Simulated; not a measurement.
# Ge4Pr2, PBE: a self-consistent calculation at fixed positions

Program: an electronic-structure code (development build), plane waves with its own PAW datasets. The cell is a known structure type with other elements put in, at an estimated volume. It was generated, and needn't be a real material.

## Input

Lengths are in Å, energies in eV and positions fractional. Keys for the starting density, mixing and convergence are left out.

```yaml
crystal:
  lattice:
    - [0.0, 4.1285, 0.0]
    - [4.1285, 0.0, 0.0]
    - [2.06425, 2.06425, -7.139277]
  atoms:
    - { symbol: Ge, position: [0.417, 0.417, 0.166] }
    - { symbol: Ge, position: [0.167, 0.667, 0.666] }
    - { symbol: Ge, position: [0.333, 0.833, 0.334] }
    - { symbol: Ge, position: [0.583, 0.583, 0.834] }
    - { symbol: Pr, position: [0.0, 0.0, 0.0] }
    - { symbol: Pr, position: [0.75, 0.25, 0.5] }
kpoints:
  mp_grid: { grid: [5, 5, 3], shift: [0.5, 0.5, 0.5] }
magnetization:
  spin_polarized: false
scf:
  occupations: { method: methfessel_paxton, width: 0.047 }
  lower_state_search: "off"
hamiltonian:
  pseudopotentials: { kind: paw }
  xc: pbe
basis:
  ecutwfc: 420
```

## Result

- Free energy: -31050.9433 eV per cell, -5175.1572 eV per atom (its zero depends on the PAW datasets)
- Energy extrapolated to zero smearing: -31050.9440 eV per cell
- Valence electrons: 82
- k-points at the start of the run: 24
- Spin: not polarised

Electrons near each atom are the smooth valence density's integral over a sphere (radii in Å: Ge 1.40, Pr 1.40). The spheres may overlap, only waves up to 11 Å⁻¹ are summed, and the values aren't ionic charges.

| Atom | Electrons |
|---|---|
| Ge 1 | 13.29 |
| Ge 2 | 13.29 |
| Ge 3 | 13.29 |
| Ge 4 | 13.29 |
| Pr 5 | 10.64 |
| Pr 6 | 10.64 |

Long-wave Fourier components of the smooth valence density, as its integral over the cell times exp(-iG·r), in electrons:

| h k l | d, Å | Re | Im |
|---|---|---|---|
| 0 1 0 | 3.966 | -11.5 | 11.5 |
| 0 1 1 | 3.966 | -11.5 | -11.5 |
| 1 0 0 | 3.966 | -11.5 | -11.5 |
| 1 0 1 | 3.966 | -11.5 | 11.5 |
| 0 0 2 | 3.570 | -7.02 | 0.00 |
| 0 1 2 | 3.119 | 5.70 | -5.70 |
| 0 1 -1 | 3.119 | 5.70 | 5.70 |
| 1 0 2 | 3.119 | 5.70 | 5.70 |
| 1 0 -1 | 3.119 | 5.70 | -5.70 |
| 1 1 0 | 2.702 | 27.6 | 0.00 |
| 1 1 2 | 2.702 | 27.6 | 0.00 |
| 1 -1 1 | 2.702 | 27.6 | 0.00 |
| 1 -1 -1 | 2.702 | 27.6 | 0.00 |
| 0 1 3 | 2.349 | 17.8 | 17.8 |

This state isn't known to be the ground state.
